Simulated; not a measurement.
# Si2ThOs2, r2SCAN: a self-consistent calculation at fixed positions

Program: an electronic-structure code (development build), plane waves with its own PAW datasets. The cell is strained, with displaced atoms. It was generated, and needn't be a real material.

## Input

Lengths are in Å, energies in eV and positions fractional. Keys for the starting density, mixing and convergence are left out.

```yaml
crystal:
  lattice:
    - [0.015699, 4.269763, -0.039411]
    - [4.233839, 0.015699, -0.011594]
    - [2.138343, 2.188871, -5.057161]
  atoms:
    - { symbol: Si, position: [0.376831, 0.382332, 0.250494] }
    - { symbol: Si, position: [0.614734, 0.623966, 0.773118] }
    - { symbol: Th, position: [0.026819, 0.027451, 0.005568] }
    - { symbol: Os, position: [0.724751, 0.242698, 0.521224] }
    - { symbol: Os, position: [0.250473, 0.745324, 0.504762] }
kpoints:
  mp_grid: { grid: [5, 5, 4], shift: [0.5, 0.0, 0.0] }
magnetization:
  spin_polarized: false
scf:
  occupations: { method: fermi_dirac, width: 0.0538 }
  lower_state_search: "off"
hamiltonian:
  pseudopotentials: { kind: paw }
  xc: r2scan
basis:
  ecutwfc: 500
```

## Result

- Free energy: -37321.5131 eV per cell, -7464.3026 eV per atom (its zero depends on the PAW datasets)
- Energy extrapolated to zero smearing: -37321.5047 eV per cell
- Valence electrons: 52
- k-points at the start of the run: 51
- Spin: not polarised

Electrons near each atom are the smooth valence density's integral over a sphere (radii in Å: Si 1.40, Th 1.40, Os 1.40). The spheres may overlap, only waves up to 11 Å⁻¹ are summed, and the values aren't ionic charges.

| Atom | Electrons |
|---|---|
| Si 1 | 3.85 |
| Si 2 | 3.88 |
| Th 3 | 8.50 |
| Os 4 | 14.97 |
| Os 5 | 14.96 |

Long-wave Fourier components of the smooth valence density, as its integral over the cell times exp(-iG·r), in electrons:

| h k l | d, Å | Re | Im |
|---|---|---|---|
| 0 0 1 | 5.031 | -17.8 | 1.83 |
| 1 0 1 | 3.956 | 3.69 | -1.10 |
| 0 1 1 | 3.910 | 3.97 | -1.01 |
| 1 0 0 | 3.904 | 1.16 | -1.24 |
| 0 1 0 | 3.895 | 3.23 | -0.97 |
| 1 1 1 | 3.017 | -12.6 | -2.23 |
| 1 -1 0 | 2.995 | -12.3 | -0.62 |
| 1 0 2 | 2.661 | 4.03 | -0.81 |
| 0 1 2 | 2.636 | 2.01 | -0.62 |
| 0 1 -1 | 2.622 | 2.59 | -0.45 |
| 1 0 -1 | 2.614 | 5.54 | 0.05 |
| 1 1 2 | 2.607 | 18.0 | -1.81 |
| 1 -1 1 | 2.584 | 17.9 | -0.72 |
| 1 1 0 | 2.569 | 17.5 | 0.91 |

This state isn't known to be the ground state.
